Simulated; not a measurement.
# LiCa15O16, r2SCAN +U: a self-consistent calculation at fixed positions

Program: an electronic-structure code (development build), plane waves with its own PAW datasets. The cell is a crystal's, with a point defect. It was generated, and needn't be a real material.

## Input

Lengths are in Å, energies in eV and positions fractional. Keys for the starting density, mixing and convergence are left out.

```yaml
crystal:
  lattice:
    - [-4.8105615, 4.8105615, 4.8105615]
    - [4.8105615, -4.8105615, 4.8105615]
    - [4.8105615, 4.8105615, -4.8105615]
  atoms:
    - { symbol: Li, position: [0.0, 0.0, 0.0] }
    - { symbol: Ca, position: [0.0, 0.25, 0.75] }
    - { symbol: Ca, position: [0.0, 0.5, 0.5] }
    - { symbol: Ca, position: [0.0, 0.75, 0.25] }
    - { symbol: Ca, position: [0.25, 0.0, 0.75] }
    - { symbol: Ca, position: [0.25, 0.25, 0.5] }
    - { symbol: Ca, position: [0.25, 0.5, 0.25] }
    - { symbol: Ca, position: [0.25, 0.75, 0.0] }
    - { symbol: Ca, position: [0.5, 0.0, 0.5] }
    - { symbol: Ca, position: [0.5, 0.25, 0.25] }
    - { symbol: Ca, position: [0.5, 0.5, 0.0] }
    - { symbol: Ca, position: [0.5, 0.75, 0.75] }
    - { symbol: Ca, position: [0.75, 0.0, 0.25] }
    - { symbol: Ca, position: [0.75, 0.25, 0.0] }
    - { symbol: Ca, position: [0.75, 0.5, 0.75] }
    - { symbol: Ca, position: [0.75, 0.75, 0.5] }
    - { symbol: O, position: [0.5, 0.5, 0.5] }
    - { symbol: O, position: [0.5, 0.75, 0.25] }
    - { symbol: O, position: [0.5, 0.0, 0.0] }
    - { symbol: O, position: [0.5, 0.25, 0.75] }
    - { symbol: O, position: [0.75, 0.5, 0.25] }
    - { symbol: O, position: [0.746381379, 0.746381379, 0.0] }
    - { symbol: O, position: [0.746381379, 0.0, 0.746381379] }
    - { symbol: O, position: [0.75, 0.25, 0.5] }
    - { symbol: O, position: [0.0, 0.5, 0.0] }
    - { symbol: O, position: [0.0, 0.746381379, 0.746381379] }
    - { symbol: O, position: [0.0, 0.0, 0.5] }
    - { symbol: O, position: [0.0, 0.253618621, 0.253618621] }
    - { symbol: O, position: [0.25, 0.5, 0.75] }
    - { symbol: O, position: [0.25, 0.75, 0.5] }
    - { symbol: O, position: [0.253618621, 0.0, 0.253618621] }
    - { symbol: O, position: [0.253618621, 0.253618621, 0.0] }
kpoints:
  mp_grid: { grid: [3, 3, 3], shift: [0.5, 0.5, 0.5] }
magnetization:
  spin_polarized: true
  initial_magnetization: 1.0
scf:
  occupations: { method: gaussian, width: 0.025 }
hamiltonian:
  pseudopotentials: { kind: paw }
  xc: r2scan
  hubbard:
    projectors: all-electron-ortho-atomic
    sites: [{ species: O, l: p, u_eff: 8.47 }]
basis:
  ecutwfc: 500
```

## Result

- Free energy: -36655.7618 eV per cell, -1145.4926 eV per atom (its zero depends on the PAW datasets)
- Energy extrapolated to zero smearing: -36655.7618 eV per cell
- Valence electrons: 249
- k-points at the start of the run: 14 (the crystal's symmetry wasn't imposed)
- Spin: collinear

Electrons near each atom are the smooth valence density's integral over a sphere (radii in Å: Li 1.40, Ca 1.40, O 0.95). The spheres may overlap, only waves up to 11 Å⁻¹ are summed, and the values aren't ionic charges. The spin moments are the program's own, from other spheres that don't overlap.

| Atom | Electrons | Spin moment, μB |
|---|---|---|
| Li 1 | 2.48 | 0.00 |
| Ca 2 | 8.56 | 0.00 |
| Ca 3 | 8.57 | -0.01 |
| Ca 4 | 8.56 | 0.00 |
| Ca 5 | 8.56 | 0.00 |
| Ca 6 | 8.55 | 0.00 |
| Ca 7 | 8.55 | 0.00 |
| Ca 8 | 8.56 | 0.00 |
| Ca 9 | 8.58 | 0.00 |
| Ca 10 | 8.56 | 0.00 |
| Ca 11 | 8.58 | 0.00 |
| Ca 12 | 8.56 | 0.00 |
| Ca 13 | 8.55 | 0.00 |
| Ca 14 | 8.55 | 0.00 |
| Ca 15 | 8.56 | 0.00 |
| Ca 16 | 8.56 | 0.00 |
| O 17 | 5.81 | 0.00 |
| O 18 | 5.81 | 0.00 |
| O 19 | 5.81 | 0.00 |
| O 20 | 5.81 | 0.00 |
| O 21 | 5.81 | 0.00 |
| O 22 | 5.78 | -0.01 |
| O 23 | 5.78 | -0.01 |
| O 24 | 5.81 | 0.00 |
| O 25 | 5.81 | 0.00 |
| O 26 | 5.53 | -0.87 |
| O 27 | 5.81 | 0.00 |
| O 28 | 5.78 | -0.01 |
| O 29 | 5.81 | 0.00 |
| O 30 | 5.81 | 0.00 |
| O 31 | 5.78 | -0.01 |
| O 32 | 5.78 | -0.01 |

Long-wave Fourier components of the smooth valence density, as its integral over the cell times exp(-iG·r), in electrons:

| h k l | d, Å | Re | Im |
|---|---|---|---|
| 0 0 1 | 6.803 | -6.44 | -0.40 |
| 0 1 0 | 6.803 | -6.44 | -0.40 |
| 0 1 -1 | 6.803 | -6.88 | 0.00 |
| 1 0 0 | 6.803 | -6.88 | 0.00 |
| 1 0 -1 | 6.803 | -6.44 | 0.40 |
| 1 -1 0 | 6.803 | -6.44 | 0.40 |
| 1 1 -1 | 4.811 | -5.69 | 0.00 |
| 1 -1 1 | 4.811 | -5.69 | 0.00 |
| 1 -1 -1 | 4.811 | -4.79 | 0.01 |
| 0 1 1 | 3.928 | -4.91 | -0.02 |
| 0 1 -2 | 3.928 | -5.24 | 0.44 |
| 1 0 1 | 3.928 | -5.24 | -0.44 |
| 1 0 -2 | 3.928 | -4.91 | 0.02 |
| 1 -2 0 | 3.928 | -4.91 | 0.02 |

This state isn't known to be the ground state.
